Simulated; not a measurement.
# Cs4Fe2F12Na2, PBE: a self-consistent calculation at fixed positions

Program: an electronic-structure code (development build), plane waves with its own PAW datasets. The cell is strained, with displaced atoms. It was generated, and needn't be a real material.

## Input

Lengths are in Å, energies in eV and positions fractional. Keys for the starting density, mixing and convergence are left out.

```yaml
crystal:
  lattice:
    - [-4.490909, -0.080764, 4.374849]
    - [4.553239, 0.002171, 4.437179]
    - [0.082936, 8.757568, -0.078593]
  atoms:
    - { symbol: Cs, position: [0.991775, 0.501055, 0.250437] }
    - { symbol: Cs, position: [0.494114, 0.003884, 0.750512] }
    - { symbol: Cs, position: [0.0023, 0.49423, 0.750351] }
    - { symbol: Cs, position: [0.502865, 0.999458, 0.246664] }
    - { symbol: Fe, position: [0.000229, 0.000266, 0.001096] }
    - { symbol: Fe, position: [0.498049, 0.499076, 0.499467] }
    - { symbol: F, position: [0.275798, 0.722803, 0.498336] }
    - { symbol: F, position: [0.776682, 0.224717, 0.001757] }
    - { symbol: F, position: [0.995784, 0.997917, 0.221878] }
    - { symbol: F, position: [0.502099, 0.501584, 0.72715] }
    - { symbol: F, position: [0.222037, 0.773957, 0.00164] }
    - { symbol: F, position: [0.72162, 0.273476, 0.496047] }
    - { symbol: F, position: [0.002523, 0.997934, 0.777531] }
    - { symbol: F, position: [0.499239, 0.501295, 0.275249] }
    - { symbol: F, position: [0.227587, 0.222328, 0.003032] }
    - { symbol: F, position: [0.718234, 0.724237, 0.504188] }
    - { symbol: F, position: [0.272406, 0.279869, 0.496013] }
    - { symbol: F, position: [0.777785, 0.77929, 0.998461] }
    - { symbol: Na, position: [0.999364, 0.005713, 0.498123] }
    - { symbol: Na, position: [0.495289, 0.507751, 0.001744] }
kpoints:
  mp_grid: { grid: [3, 3, 2], shift: [0.5, 0.0, 0.0] }
magnetization:
  spin_polarized: false
scf:
  occupations: { method: methfessel_paxton, width: 0.0339 }
  lower_state_search: "off"
hamiltonian:
  pseudopotentials: { kind: paw }
  xc: pbe
basis:
  ecutwfc: 420
```

## Result

- Free energy: -44332.5263 eV per cell, -2216.6263 eV per atom (its zero depends on the PAW datasets)
- Energy extrapolated to zero smearing: -44332.5226 eV per cell
- Valence electrons: 170
- k-points at the start of the run: 10
- Spin: not polarised

Electrons near each atom are the smooth valence density's integral over a sphere (radii in Å: Cs 1.40, Fe 1.40, F 0.96, Na 1.40). The spheres may overlap, only waves up to 11 Å⁻¹ are summed, and the values aren't ionic charges.

| Atom | Electrons |
|---|---|
| Cs 1 | 6.71 |
| Cs 2 | 6.71 |
| Cs 3 | 6.71 |
| Cs 4 | 6.71 |
| Fe 5 | 15.94 |
| Fe 6 | 15.88 |
| F 7 | 6.66 |
| F 8 | 6.66 |
| F 9 | 6.68 |
| F 10 | 6.67 |
| F 11 | 6.66 |
| F 12 | 6.66 |
| F 13 | 6.67 |
| F 14 | 6.67 |
| F 15 | 6.67 |
| F 16 | 6.67 |
| F 17 | 6.68 |
| F 18 | 6.67 |
| Na 19 | 8.22 |
| Na 20 | 8.23 |

Long-wave Fourier components of the smooth valence density, as the integral over the cell of the density times exp(-iG·r), in electrons:

| h k l | d, Å | Re | Im |
|---|---|---|---|
| 0 0 1 | 8.755 | 0.51 | -0.77 |
| 0 1 0 | 6.356 | -0.01 | -0.05 |
| 1 0 0 | 6.266 | -0.17 | -0.27 |
| 1 0 -1 | 5.159 | 24.4 | 0.00 |
| 0 1 1 | 5.144 | 24.9 | 0.65 |
| 0 1 -1 | 5.143 | 25.3 | 0.77 |
| 1 0 1 | 5.034 | 25.1 | -0.11 |
| 1 -1 0 | 4.521 | 47.0 | 1.13 |
| 1 1 0 | 4.405 | 47.3 | -0.04 |
| 0 0 2 | 4.378 | 47.1 | -0.03 |
| 1 -1 -1 | 4.048 | -0.05 | -0.56 |
| 1 -1 1 | 3.987 | 0.38 | -0.51 |
| 1 1 -1 | 3.964 | -0.30 | 0.77 |
| 1 1 1 | 3.907 | 0.60 | -0.37 |

This state isn't known to be the ground state. Spin polarisation was switched off, and a magnetic state may lie much lower.
